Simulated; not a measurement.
# Ge2Au2Y2, r2SCAN: a self-consistent calculation at fixed positions

Program: an electronic-structure code (development build), plane waves with its own PAW datasets. The cell is strained, with displaced atoms. It was generated, and needn't be a real material.

## Input

Lengths are in Å, energies in eV and positions fractional. Keys for the starting density, mixing and convergence are left out.

```yaml
crystal:
  lattice:
    - [2.162738, 3.793754, -0.063382]
    - [-2.215321, 3.824113, -0.015038]
    - [-0.08012, -0.075035, 7.455998]
  atoms:
    - { symbol: Ge, position: [0.315107, 0.341315, 0.813361] }
    - { symbol: Ge, position: [0.66613, 0.618484, 0.361256] }
    - { symbol: Au, position: [0.339376, 0.326738, 0.271365] }
    - { symbol: Au, position: [0.655087, 0.657069, 0.720322] }
    - { symbol: "Y", position: [0.030277, 0.987578, 0.02082] }
    - { symbol: "Y", position: [0.963038, 0.968739, 0.521654] }
kpoints:
  mp_grid: { grid: [5, 5, 3], shift: [0.0, 0.5, 0.5] }
magnetization:
  spin_polarized: false
scf:
  occupations: { method: fermi_dirac, width: 0.0568 }
  lower_state_search: "off"
hamiltonian:
  pseudopotentials: { kind: paw }
  xc: r2scan
basis:
  ecutwfc: 500
```

## Result

- Free energy: -42657.0721 eV per cell, -7109.5120 eV per atom (its zero depends on the PAW datasets)
- Energy extrapolated to zero smearing: -42657.0680 eV per cell
- Valence electrons: 88
- k-points at the start of the run: 38
- Spin: not polarised

Electrons near each atom are the smooth valence density's integral over a sphere (radii in Å: Ge 1.40, Au 1.40, Y 1.40). The spheres may overlap, only waves up to 11 Å⁻¹ are summed, and the values aren't ionic charges.

| Atom | Electrons |
|---|---|
| Ge 1 | 13.15 |
| Ge 2 | 13.31 |
| Au 3 | 18.05 |
| Au 4 | 18.12 |
| Y 5 | 8.75 |
| Y 6 | 8.99 |

Long-wave Fourier components of the smooth valence density, as the integral over the cell of the density times exp(-iG·r), in electrons:

| h k l | d, Å | Re | Im |
|---|---|---|---|
| 0 0 1 | 7.454 | -8.94 | 1.95 |
| 0 1 0 | 3.818 | -15.1 | -0.71 |
| 1 1 0 | 3.808 | -8.25 | -0.35 |
| 1 0 0 | 3.772 | -12.2 | -0.59 |
| 0 0 2 | 3.727 | -23.0 | 13.7 |
| 1 1 -1 | 3.420 | -5.38 | 9.54 |
| 0 1 1 | 3.411 | -3.86 | -9.55 |
| 1 0 -1 | 3.406 | 10.1 | -12.5 |
| 0 1 -1 | 3.386 | 13.5 | -8.74 |
| 1 1 1 | 3.363 | 8.08 | 5.48 |
| 1 0 1 | 3.327 | -1.97 | -12.5 |
| 1 1 -2 | 2.691 | 23.3 | 5.67 |
| 1 0 -2 | 2.691 | 19.0 | 13.9 |
| 0 1 2 | 2.679 | 28.6 | -5.41 |

This state isn't known to be the ground state.
